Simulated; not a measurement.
# ZrPbSn2Pd2, r2SCAN: a self-consistent calculation at fixed positions

Program: an electronic-structure code (development build), plane waves with its own PAW datasets. The cell is a crystal's, with a point defect. It was generated, and needn't be a real material.

## Input

Lengths are in Å, energies in eV and positions fractional. Keys for the starting density, mixing and convergence are left out.

```yaml
crystal:
  lattice:
    - [-3.358699, 0.032565, 3.307047]
    - [3.259209, 0.037143, 3.207556]
    - [0.004578, 6.462762, 0.069709]
  atoms:
    - { symbol: Zr, position: [0.994127, 0.004645, 0.996829] }
    - { symbol: Pb, position: [0.510184, 0.498553, 0.49724] }
    - { symbol: Sn, position: [0.998082, 0.500592, 0.259641] }
    - { symbol: Sn, position: [0.506037, 0.995774, 0.740722] }
    - { symbol: Pd, position: [0.007475, 0.98848, 0.495185] }
    - { symbol: Pd, position: [0.498164, 0.508543, 0.00494] }
kpoints:
  mp_grid: { grid: [4, 4, 3], shift: [0.0, 0.5, 0.0] }
magnetization:
  spin_polarized: false
scf:
  occupations: { method: fermi_dirac }
  lower_state_search: "off"
hamiltonian:
  pseudopotentials: { kind: paw }
  xc: r2scan
basis:
  ecutwfc: 500
```

## Result

- Free energy: -42164.6751 eV per cell, -7027.4459 eV per atom (its zero depends on the PAW datasets)
- Energy extrapolated to zero smearing: -42164.6087 eV per cell
- Valence electrons: 90
- k-points at the start of the run: 24
- Spin: not polarised

Electrons near each atom are the smooth valence density's integral over a sphere (radii in Å: Zr 1.40, Pb 1.40, Sn 1.40, Pd 1.40). The spheres may overlap, only waves up to 11 Å⁻¹ are summed, and the values aren't ionic charges.

| Atom | Electrons |
|---|---|
| Zr 1 | 9.88 |
| Pb 2 | 12.17 |
| Sn 3 | 12.53 |
| Sn 4 | 12.50 |
| Pd 5 | 17.29 |
| Pd 6 | 17.23 |

Long-wave Fourier components of the smooth valence density, as its integral over the cell times exp(-iG·r), in electrons:

| h k l | d, Å | Re | Im |
|---|---|---|---|
| 0 0 1 | 6.462 | -3.36 | -1.01 |
| 1 0 0 | 4.713 | -1.84 | 0.66 |
| 0 1 0 | 4.572 | -1.86 | 1.86 |
| 1 0 1 | 3.834 | -11.0 | -19.1 |
| 1 0 -1 | 3.782 | -10.5 | 19.2 |
| 0 1 1 | 3.761 | -10.8 | 19.2 |
| 0 1 -1 | 3.704 | -10.5 | -19.8 |
| 1 -1 0 | 3.308 | 22.0 | -0.43 |
| 1 1 0 | 3.256 | 21.8 | -0.57 |
| 0 0 2 | 3.231 | 21.7 | 0.55 |
| 1 -1 -1 | 2.947 | 0.03 | 3.72 |
| 1 -1 1 | 2.942 | -1.34 | 2.30 |
| 1 1 1 | 2.933 | -0.91 | -1.06 |
| 1 1 -1 | 2.883 | -0.52 | 0.37 |

This state isn't known to be the ground state.
